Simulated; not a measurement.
# C2Ag, a composed functional: a self-consistent calculation at fixed positions

Program: an electronic-structure code (development build), plane waves with its own PAW datasets. The cell is a known structure type with other elements put in, then strained and with its atoms displaced. It was generated, and needn't be a real material.

## Input

Lengths are in Å, energies in eV and positions fractional. Keys for the starting density, mixing and convergence are left out.

```yaml
crystal:
  lattice:
    - [-0.014795, 3.442934, -0.009406]
    - [3.52286, -0.014795, -0.003128]
    - [1.756671, 1.722005, -3.007845]
  atoms:
    - { symbol: C, position: [0.390201, 0.373459, 0.207632] }
    - { symbol: C, position: [0.640843, 0.610242, 0.751138] }
    - { symbol: Ag, position: [0.04262, 0.975298, 0.982153] }
kpoints:
  mp_grid: { grid: [6, 6, 6], shift: [0.0, 0.5, 0.5] }
magnetization:
  spin_polarized: false
scf:
  occupations: { method: fermi_dirac }
  lower_state_search: "off"
hamiltonian:
  pseudopotentials: { kind: paw }
  xc: { exchange: r2scan, correlation: pbe }
basis:
  ecutwfc: 500
```

## Result

- Free energy: -8101.7489 eV per cell, -2700.5830 eV per atom (its zero depends on the PAW datasets)
- Energy extrapolated to zero smearing: -8101.7276 eV per cell
- Valence electrons: 27
- k-points at the start of the run: 108
- Spin: not polarised

Electrons near each atom are the smooth valence density's integral over a sphere (radii in Å: C 1.06, Ag 1.40). The spheres may overlap, only waves up to 11 Å⁻¹ are summed, and the values aren't ionic charges.

| Atom | Electrons |
|---|---|
| C 1 | 3.91 |
| C 2 | 3.91 |
| Ag 3 | 18.03 |

Long-wave Fourier components of the smooth valence density, as its integral over the cell times exp(-iG·r), in electrons:

| h k l | d, Å | Re | Im |
|---|---|---|---|
| 0 1 1 | 3.041 | 8.76 | 2.72 |
| 0 1 0 | 3.036 | 9.16 | 1.79 |
| 0 0 1 | 3.002 | 13.1 | 1.48 |
| 1 0 1 | 2.994 | 8.81 | -2.07 |
| 1 0 0 | 2.980 | 8.92 | -3.01 |
| 1 -1 0 | 2.473 | 13.3 | -4.94 |
| 1 1 1 | 2.452 | 14.1 | 0.28 |
| 1 -1 1 | 1.911 | 7.87 | -2.43 |
| 1 -1 -1 | 1.906 | 6.95 | -4.07 |
| 1 1 2 | 1.904 | 8.25 | 0.97 |
| 1 1 0 | 1.894 | 7.83 | -0.88 |
| 0 2 1 | 1.761 | 7.97 | 3.23 |
| 0 1 2 | 1.741 | 6.96 | 2.72 |
| 0 1 -1 | 1.739 | 7.50 | 0.23 |

This state isn't known to be the ground state.
